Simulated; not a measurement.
# NSm, r2SCAN with spin-orbit coupling: a self-consistent calculation at fixed positions

Program: an electronic-structure code (development build), plane waves with its own PAW datasets. The cell is a known structure type with other elements put in, then strained and with its atoms displaced. It was generated, and needn't be a real material.

## Input

Lengths are in Å, energies in eV and positions fractional. Keys for the starting density, mixing and convergence are left out.

```yaml
crystal:
  lattice:
    - [-0.019271, 2.657704, 2.651071]
    - [2.636629, -0.001283, 2.633083]
    - [2.641132, 2.64422, -0.005786]
  atoms:
    - { symbol: "N", position: [0.001375, 0.072249, 0.997905] }
    - { symbol: Sm, position: [0.483964, 0.497872, 0.451383], spin: 5, spin_axis: [0.62151, 0.75238, -0.21827] }
kpoints:
  mp_grid: { grid: [6, 6, 6], shift: [0.0, 0.5, 0.0] }
magnetization:
  noncollinear: true
  spin_orbit: true
scf:
  occupations: { method: fermi_dirac }
hamiltonian:
  pseudopotentials: { kind: paw_fr }
  xc: r2scan
basis:
  ecutwfc: 500
```

## Result

- Free energy: -8628.1493 eV per cell, -4314.0747 eV per atom (its zero depends on the PAW datasets)
- Energy extrapolated to zero smearing: -8628.1397 eV per cell
- Valence electrons: 21
- k-points at the start of the run: 216
- Spin: spinor wavefunctions
- Total spin moment of the cell: about (3.1, 3.8, -1.1) μB

Electrons near each atom are the smooth valence density's integral over a sphere (radii in Å: N 1.02, Sm 1.40). The spheres may overlap, only waves up to 11 Å⁻¹ are summed, and the values aren't ionic charges. The spin moments are the program's own, under a smooth weight round each atom that overlaps its neighbours', so an atom can show some of a neighbour's spin and they needn't add up to the total.

| Atom | Electrons | Spin moment (x, y, z), μB |
|---|---|---|
| N 1 | 4.73 | -0.10, -0.12, 0.04 |
| Sm 2 | 13.65 | 3.04, 3.68, -1.07 |

Long-wave Fourier components of the smooth valence density, as the integral over the cell of the density times exp(-iG·r), in electrons:

| h k l | d, Å | Re | Im |
|---|---|---|---|
| 1 0 0 | 3.078 | -5.20 | -0.93 |
| 0 0 1 | 3.057 | -4.81 | -2.61 |
| 0 1 0 | 3.050 | -5.58 | -1.70 |
| 1 1 1 | 3.048 | -4.81 | -5.16 |
| 1 0 1 | 2.652 | 10.1 | 3.01 |
| 0 1 1 | 2.648 | 10.0 | 1.00 |
| 1 1 0 | 2.645 | 10.3 | -0.56 |
| 1 0 -1 | 1.880 | 6.16 | -0.96 |
| 1 -1 0 | 1.879 | 6.06 | 1.14 |
| 2 1 1 | 1.877 | 5.46 | 1.46 |
| 1 1 2 | 1.869 | 4.89 | 2.22 |
| 0 1 -1 | 1.868 | 5.80 | -2.05 |
| 1 2 1 | 1.863 | 5.08 | 0.51 |
| 2 0 1 | 1.604 | -1.62 | -1.55 |

This state isn't known to be the ground state. An open f shell has many self-consistent states, and a run often ends in a higher one.
